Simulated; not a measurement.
# La2O2F2, Hartree-Fock: a self-consistent calculation at fixed positions

Program: an electronic-structure code (development build), plane waves with its own PAW datasets. The cell is strained, with displaced atoms. It was generated, and needn't be a real material.

## Input

Lengths are in Å, energies in eV and positions fractional. Keys for the starting density, mixing and convergence are left out.

```yaml
crystal:
  lattice:
    - [3.985564, -0.107529, -0.065563]
    - [-2.085905, 3.47504, -0.046502]
    - [-2.132863, 1.041929, 6.705824]
  atoms:
    - { symbol: La, position: [0.240248, 0.761854, 0.731948] }
    - { symbol: La, position: [0.749511, 0.268806, 0.256041] }
    - { symbol: O, position: [0.360795, 0.651201, 0.112182] }
    - { symbol: O, position: [0.641344, 0.394523, 0.884254] }
    - { symbol: F, position: [0.114935, 0.900486, 0.35] }
    - { symbol: F, position: [0.906886, 0.13964, 0.651561] }
kpoints:
  mp_grid: { grid: [3, 3, 2], shift: [0, 0, 0] }
magnetization:
  spin_polarized: false
scf:
  occupations: { method: cold, width: 0.0285 }
hamiltonian:
  pseudopotentials: { kind: paw }
  xc: hf
basis:
  ecutwfc: 420
```

## Result

The hybrid ran on the mesh above. Its free energy and density were then corrected to a 6×5×3 mesh, by adding the change that a PBE run showed between the two meshes.

- Free energy: -15088.1633 eV per cell, -2514.6939 eV per atom (its zero depends on the PAW datasets)
- Valence electrons: 48
- k-points at the start of the run: 10
- Spin: not polarised

Electrons near each atom are the smooth valence density's integral over a sphere (radii in Å: La 1.40, O 0.95, F 0.96). The spheres may overlap, only waves up to 11 Å⁻¹ are summed, and the values aren't ionic charges.

| Atom | Electrons |
|---|---|
| La 1 | 8.06 |
| La 2 | 8.06 |
| O 3 | 5.81 |
| O 4 | 5.80 |
| F 5 | 6.93 |
| F 6 | 6.93 |

Long-wave Fourier components of the smooth valence density, as its integral over the cell times exp(-iG·r), in electrons:

| h k l | d, Å | Re | Im |
|---|---|---|---|
| 0 0 1 | 6.691 | 0.02 | 0.09 |
| 1 -1 -1 | 3.475 | 1.53 | -0.37 |
| 0 1 0 | 3.393 | 1.42 | -0.06 |
| 0 0 2 | 3.346 | -11.8 | -0.63 |
| 1 -1 0 | 3.319 | -8.49 | -1.24 |
| 1 0 0 | 3.284 | 3.16 | -0.58 |
| 1 0 -1 | 3.236 | -8.39 | 0.03 |
| 0 1 1 | 3.187 | -7.76 | 0.39 |
| 1 -1 -2 | 2.893 | -12.7 | -1.39 |
| 0 1 -1 | 2.887 | -12.4 | 1.72 |
| 1 0 1 | 2.726 | -12.2 | 1.18 |
| 1 0 -2 | 2.645 | -1.75 | 0.29 |
| 1 -1 1 | 2.640 | -3.71 | 0.35 |
| 0 1 2 | 2.542 | -2.43 | 0.55 |

This state isn't known to be the ground state.
